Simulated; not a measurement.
# YBrO4, r2SCAN: a self-consistent calculation at fixed positions

Program: an electronic-structure code (development build), plane waves with its own PAW datasets. The system is an isolated atom, molecule or cluster in a periodic box.

## Input

Lengths are in Å, energies in eV and positions fractional. Keys for the starting density, mixing and convergence are left out.

```yaml
crystal:
  lattice:
    - [13.66542, 0.0, 0.0]
    - [0.0, 14.273332, 0.0]
    - [0.0, 0.0, 14.172227]
  atoms:
    - { symbol: "Y", position: [0.521492519, 0.499955952, 0.464419118] }
    - { symbol: Br, position: [0.573860472, 0.554792702, 0.654555545] }
    - { symbol: O, position: [0.358255894, 0.456718725, 0.429502694] }
    - { symbol: O, position: [0.641744106, 0.497383009, 0.345444455] }
    - { symbol: O, position: [0.558635525, 0.342997514, 0.503183022] }
    - { symbol: O, position: [0.483295127, 0.657002486, 0.427019672] }
kpoints:
  mp_grid: { grid: [1, 1, 1], shift: [0.0, 0.0, 0.0] }
magnetization:
  spin_polarized: false
scf:
  occupations: { method: fermi_dirac }
  lower_state_search: "off"
hamiltonian:
  pseudopotentials: { kind: paw }
  xc: r2scan
basis:
  ecutwfc: 500
```

## Result

- Free energy: -8910.4451 eV per cell, -1485.0742 eV per atom (its zero depends on the PAW datasets)
- Energy extrapolated to zero smearing: -8910.0197 eV per cell
- Valence electrons: 42
- k-points at the start of the run: 1
- Spin: not polarised

Electrons near each atom are the smooth valence density's integral over a sphere (radii in Å: Y 1.40, Br 1.40, O 0.95). The spheres may overlap, only waves up to 11 Å⁻¹ are summed, and the values aren't ionic charges.

| Atom | Electrons |
|---|---|
| Y 1 | 8.71 |
| Br 2 | 5.87 |
| O 3 | 5.22 |
| O 4 | 5.23 |
| O 5 | 5.22 |
| O 6 | 5.22 |

Long-wave Fourier components of the smooth valence density, as its integral over the cell times exp(-iG·r), in electrons:

| h k l | d, Å | Re | Im |
|---|---|---|---|
| 0 1 0 | 14.273 | -34.8 | 0.53 |
| 0 0 1 | 14.172 | -33.9 | -6.83 |
| 1 0 0 | 13.665 | -35.0 | 5.88 |
| 0 1 1 | 10.057 | 27.3 | 6.67 |
| 0 1 -1 | 10.057 | 27.8 | -5.09 |
| 1 1 0 | 9.871 | 28.7 | -6.19 |
| 1 -1 0 | 9.871 | 28.3 | -3.82 |
| 1 0 1 | 9.837 | 28.2 | 1.65 |
| 1 0 -1 | 9.837 | 29.3 | -7.40 |
| 1 1 1 | 8.100 | -23.7 | -2.06 |
| 1 1 -1 | 8.100 | -23.5 | 6.17 |
| 1 -1 1 | 8.100 | -21.9 | -0.93 |
| 1 -1 -1 | 8.100 | -22.7 | 5.32 |
| 0 2 0 | 7.137 | 19.6 | -0.60 |

This state isn't known to be the ground state.
